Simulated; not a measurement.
# LuO4Fe2, r2SCAN: a self-consistent calculation at fixed positions

Program: an electronic-structure code (development build), plane waves with its own PAW datasets. The cell is a crystal's, with a point defect. It was generated, and needn't be a real material.

## Input

Lengths are in Å, energies in eV and positions fractional. Keys for the starting density, mixing and convergence are left out.

```yaml
crystal:
  lattice:
    - [3.382406, 0.008489, -0.002981]
    - [-1.683851, 2.965686, 0.029264]
    - [-0.012203, -1.901406, 8.430051]
  atoms:
    - { symbol: Lu, position: [0.974464, 0.967759, 0.990321] }
    - { symbol: O, position: [0.213019, 0.408544, 0.634515] }
    - { symbol: Fe, position: [0.792013, 0.58452, 0.359287] }
    - { symbol: O, position: [0.129751, 0.282836, 0.385587] }
    - { symbol: Fe, position: [0.867909, 0.745043, 0.607506] }
    - { symbol: O, position: [0.310409, 0.615706, 0.875268] }
    - { symbol: O, position: [0.732422, 0.42068, 0.133991] }
kpoints:
  mp_grid: { grid: [6, 6, 2], shift: [0.0, 0.0, 0.0] }
magnetization:
  spin_polarized: false
scf:
  occupations: { method: methfessel_paxton, width: 0.0877 }
  lower_state_search: "off"
hamiltonian:
  pseudopotentials: { kind: paw }
  xc: r2scan
basis:
  ecutwfc: 500
```

## Result

- Free energy: -25987.5823 eV per cell, -3712.5118 eV per atom (its zero depends on the PAW datasets)
- Energy extrapolated to zero smearing: -25987.5814 eV per cell
- Valence electrons: 81
- k-points at the start of the run: 40
- Spin: not polarised

Electrons near each atom are the smooth valence density's integral over a sphere (radii in Å: Lu 1.40, O 0.95, Fe 1.40). The spheres may overlap, only waves up to 11 Å⁻¹ are summed, and the values aren't ionic charges.

| Atom | Electrons |
|---|---|
| Lu 1 | 23.14 |
| O 2 | 5.58 |
| Fe 3 | 16.30 |
| O 4 | 5.62 |
| Fe 5 | 15.94 |
| O 6 | 5.74 |
| O 7 | 5.74 |

Long-wave Fourier components of the smooth valence density, as the integral over the cell of the density times exp(-iG·r), in electrons:

| h k l | d, Å | Re | Im |
|---|---|---|---|
| 0 0 1 | 8.447 | 1.85 | -0.55 |
| 0 0 2 | 4.224 | 19.9 | 2.55 |
| 0 1 -1 | 2.943 | 28.8 | -10.2 |
| 1 0 0 | 2.928 | 29.1 | 14.7 |
| 1 -1 0 | 2.917 | 28.7 | -11.6 |
| 0 1 0 | 2.903 | -5.20 | 14.5 |
| 1 0 -1 | 2.864 | -5.77 | -6.86 |
| 1 -1 1 | 2.850 | -6.40 | 10.4 |
| 0 0 3 | 2.816 | 29.8 | 7.13 |
| 1 0 1 | 2.679 | 13.9 | -3.92 |
| 1 -1 -1 | 2.672 | 13.0 | 3.65 |
| 0 1 -2 | 2.670 | 16.2 | 8.23 |
| 0 1 1 | 2.583 | 12.6 | 2.84 |
| 1 0 -2 | 2.538 | 12.4 | 3.44 |

This state isn't known to be the ground state. Spin polarisation was switched off, and a magnetic state may lie much lower.
